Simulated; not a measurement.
# SeY, HSE06 with spin-orbit coupling: a self-consistent calculation at fixed positions

Program: an electronic-structure code (development build), plane waves with its own PAW datasets. The cell matches entry 1527462 of the Crystallography Open Database, at 0.961 times its volume per atom.

## Input

Lengths are in Å, energies in eV and positions fractional. Keys for the starting density, mixing and convergence are left out.

```yaml
crystal:
  lattice:
    - [0.0, 2.837369, 2.837369]
    - [2.837369, 0.0, 2.837369]
    - [2.837369, 2.837369, 0.0]
  atoms:
    - { symbol: Se, position: [0.0, 0.0, 0.0] }
    - { symbol: "Y", position: [0.5, 0.5, 0.5] }
kpoints:
  mp_grid: { grid: [3, 3, 3], shift: [0, 0, 0] }
magnetization:
  noncollinear: true
  spin_orbit: true
scf:
  occupations: { method: cold, width: 0.1249 }
hamiltonian:
  pseudopotentials: { kind: paw_fr }
  xc: hse06
basis:
  ecutwfc: 420
```

## Result

The hybrid ran on the mesh above. Its free energy and density were then corrected to a 6×6×6 mesh, by adding the change that a PBE run showed between the two meshes.

- Free energy: -9323.7689 eV per cell, -4661.8845 eV per atom (its zero depends on the PAW datasets)
- Valence electrons: 27
- k-points at the start of the run: 4
- Spin: spinor wavefunctions, with every site's spin moment under 0.01 μB

Electrons near each atom are the smooth valence density's integral over a sphere (radii in Å: Se 1.40, Y 1.40). The spheres may overlap, only waves up to 11 Å⁻¹ are summed, and the values aren't ionic charges.

| Atom | Electrons |
|---|---|
| Se 1 | 15.24 |
| Y 2 | 8.93 |

Long-wave Fourier components of the smooth valence density, as its integral over the cell times exp(-iG·r), in electrons:

| h k l | d, Å | Re | Im |
|---|---|---|---|
| 0 0 1 | 3.276 | 5.79 | 0.00 |
| 0 1 0 | 3.276 | 5.79 | 0.00 |
| 1 0 0 | 3.276 | 5.79 | 0.00 |
| 1 1 1 | 3.276 | 5.79 | 0.00 |
| 0 1 1 | 2.837 | 15.4 | 0.00 |
| 1 0 1 | 2.837 | 15.4 | 0.00 |
| 1 1 0 | 2.837 | 15.4 | 0.00 |
| 0 1 -1 | 2.006 | 10.6 | 0.00 |
| 1 0 -1 | 2.006 | 10.6 | 0.00 |
| 1 1 2 | 2.006 | 10.6 | 0.00 |
| 1 -1 0 | 2.006 | 10.6 | 0.00 |
| 1 2 1 | 2.006 | 10.6 | 0.00 |
| 2 1 1 | 2.006 | 10.6 | 0.00 |
| 1 1 -1 | 1.711 | 4.56 | 0.00 |

A later search on this cell and these settings reached a state 13 meV per atom lower, so the state above isn't the ground state.
